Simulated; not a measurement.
# H4O4Pb3InBr4, r2SCAN: a self-consistent calculation at fixed positions

Program: an electronic-structure code (development build), plane waves with its own PAW datasets. The cell is a crystal's, with a point defect. It was generated, and needn't be a real material.

## Input

Lengths are in Å, energies in eV and positions fractional. Keys for the starting density, mixing and convergence are left out.

```yaml
crystal:
  lattice:
    - [7.458952, 0.003515, 0.301742]
    - [0.001944, 3.855432, -0.11039]
    - [0.409136, -0.270598, 10.170681]
  atoms:
    - { symbol: H, position: [0.299212, 0.235461, 0.385637] }
    - { symbol: H, position: [0.200767, 0.760818, 0.881912] }
    - { symbol: H, position: [0.799126, 0.244886, 0.11536] }
    - { symbol: H, position: [0.678675, 0.762773, 0.614072] }
    - { symbol: O, position: [0.372684, 0.242357, 0.465116] }
    - { symbol: O, position: [0.124821, 0.753662, 0.960915] }
    - { symbol: O, position: [0.879669, 0.237953, 0.042366] }
    - { symbol: O, position: [0.620645, 0.773407, 0.544556] }
    - { symbol: Pb, position: [0.200397, 0.237193, 0.0811] }
    - { symbol: Pb, position: [0.294468, 0.750293, 0.58859] }
    - { symbol: Pb, position: [0.6984, 0.234069, 0.416601] }
    - { symbol: In, position: [0.813512, 0.749253, 0.905057] }
    - { symbol: Br, position: [0.047545, 0.745338, 0.321049] }
    - { symbol: Br, position: [0.436613, 0.259352, 0.823444] }
    - { symbol: Br, position: [0.554778, 0.756143, 0.178544] }
    - { symbol: Br, position: [0.942987, 0.250019, 0.675101] }
kpoints:
  mp_grid: { grid: [3, 5, 2], shift: [0.5, 0.0, 0.0] }
magnetization:
  spin_polarized: false
scf:
  occupations: { method: fermi_dirac }
  lower_state_search: "off"
hamiltonian:
  pseudopotentials: { kind: paw }
  xc: r2scan
total_charge: -1
basis:
  ecutwfc: 500
```

## Result

- Free energy: -54883.5002 eV per cell, -3430.2188 eV per atom (its zero depends on the PAW datasets)
- Energy extrapolated to zero smearing: -54883.4997 eV per cell
- Valence electrons: 112
- k-points at the start of the run: 16
- Spin: not polarised

Electrons near each atom are the smooth valence density's integral over a sphere (radii in Å: H 0.66, O 0.95, Pb 1.40, In 1.40, Br 1.40). The spheres may overlap, only waves up to 11 Å⁻¹ are summed, and the values aren't ionic charges.

| Atom | Electrons |
|---|---|
| H 1 | 0.94 |
| H 2 | 1.12 |
| H 3 | 1.21 |
| H 4 | 1.38 |
| O 5 | 5.84 |
| O 6 | 5.89 |
| O 7 | 5.89 |
| O 8 | 5.99 |
| Pb 9 | 11.89 |
| Pb 10 | 11.88 |
| Pb 11 | 11.86 |
| In 12 | 11.38 |
| Br 13 | 6.13 |
| Br 14 | 6.12 |
| Br 15 | 6.12 |
| Br 16 | 6.14 |

Long-wave Fourier components of the smooth valence density, as its integral over the cell times exp(-iG·r), in electrons:

| h k l | d, Å | Re | Im |
|---|---|---|---|
| 0 0 1 | 10.134 | -0.78 | 1.07 |
| 1 0 0 | 7.441 | 1.16 | -1.31 |
| 1 0 1 | 6.243 | 20.3 | -1.00 |
| 1 0 -1 | 5.779 | 18.6 | -1.66 |
| 0 0 2 | 5.067 | 26.4 | -0.70 |
| 1 0 2 | 4.355 | -18.1 | -0.80 |
| 1 0 -2 | 4.039 | 17.9 | -2.39 |
| 0 1 0 | 3.851 | 3.06 | -0.02 |
| 2 0 0 | 3.720 | -17.6 | 1.05 |
| 0 1 -1 | 3.668 | 10.2 | 0.76 |
| 2 0 1 | 3.587 | -12.9 | 0.38 |
| 0 1 1 | 3.536 | -11.7 | -1.04 |
| 1 1 0 | 3.426 | -0.53 | 1.41 |
| 1 -1 0 | 3.414 | -0.45 | 0.05 |

This state isn't known to be the ground state.
